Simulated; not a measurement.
# Si2HoCo2, LDA: a self-consistent calculation at fixed positions

Program: an electronic-structure code (development build), plane waves with its own PAW datasets. The cell is a known structure type with other elements put in, at an estimated volume. It was generated, and needn't be a real material.

## Input

Lengths are in Å, energies in eV and positions fractional. Keys for the starting density, mixing and convergence are left out.

```yaml
crystal:
  lattice:
    - [0.0, 3.876282, 0.0]
    - [3.876282, 0.0, 0.0]
    - [1.938141, 1.938141, -5.291958]
  atoms:
    - { symbol: Si, position: [0.375, 0.375, 0.25] }
    - { symbol: Si, position: [0.625, 0.625, 0.75] }
    - { symbol: Ho, position: [0.0, 0.0, 0.0] }
    - { symbol: Co, position: [0.75, 0.25, 0.5] }
    - { symbol: Co, position: [0.25, 0.75, 0.5] }
kpoints:
  mp_grid: { grid: [5, 5, 4], shift: [0.5, 0.5, 0.5] }
magnetization:
  spin_polarized: false
scf:
  occupations: { method: fermi_dirac, width: 0.1271 }
  lower_state_search: "off"
hamiltonian:
  pseudopotentials: { kind: paw }
  xc: lda
basis:
  ecutwfc: 420
```

## Result

- Free energy: -22444.3563 eV per cell, -4488.8713 eV per atom (its zero depends on the PAW datasets)
- Energy extrapolated to zero smearing: -22443.8493 eV per cell
- Valence electrons: 63
- k-points at the start of the run: 30
- Spin: not polarised

Electrons near each atom are the smooth valence density's integral over a sphere (radii in Å: Si 1.40, Ho 1.40, Co 1.39). The spheres may overlap, only waves up to 11 Å⁻¹ are summed, and the values aren't ionic charges.

| Atom | Electrons |
|---|---|
| Si 1 | 3.61 |
| Si 2 | 3.61 |
| Ho 3 | 18.96 |
| Co 4 | 16.93 |
| Co 5 | 16.93 |

Long-wave Fourier components of the smooth valence density, as its integral over the cell times exp(-iG·r), in electrons:

| h k l | d, Å | Re | Im |
|---|---|---|---|
| 0 0 1 | 5.292 | -12.9 | 0.00 |
| 0 1 0 | 3.640 | 12.9 | 0.00 |
| 0 1 1 | 3.640 | 12.9 | 0.00 |
| 1 0 0 | 3.640 | 12.9 | 0.00 |
| 1 0 1 | 3.640 | 12.9 | 0.00 |
| 1 1 1 | 2.741 | -9.71 | 0.00 |
| 1 -1 0 | 2.741 | -9.71 | 0.00 |
| 0 0 2 | 2.646 | 34.3 | 0.00 |
| 0 1 2 | 2.609 | 13.2 | 0.00 |
| 0 1 -1 | 2.609 | 13.2 | 0.00 |
| 1 0 2 | 2.609 | 13.2 | 0.00 |
| 1 0 -1 | 2.609 | 13.2 | 0.00 |
| 1 1 0 | 2.434 | 33.7 | 0.00 |
| 1 1 2 | 2.434 | 33.7 | 0.00 |

This state isn't known to be the ground state.
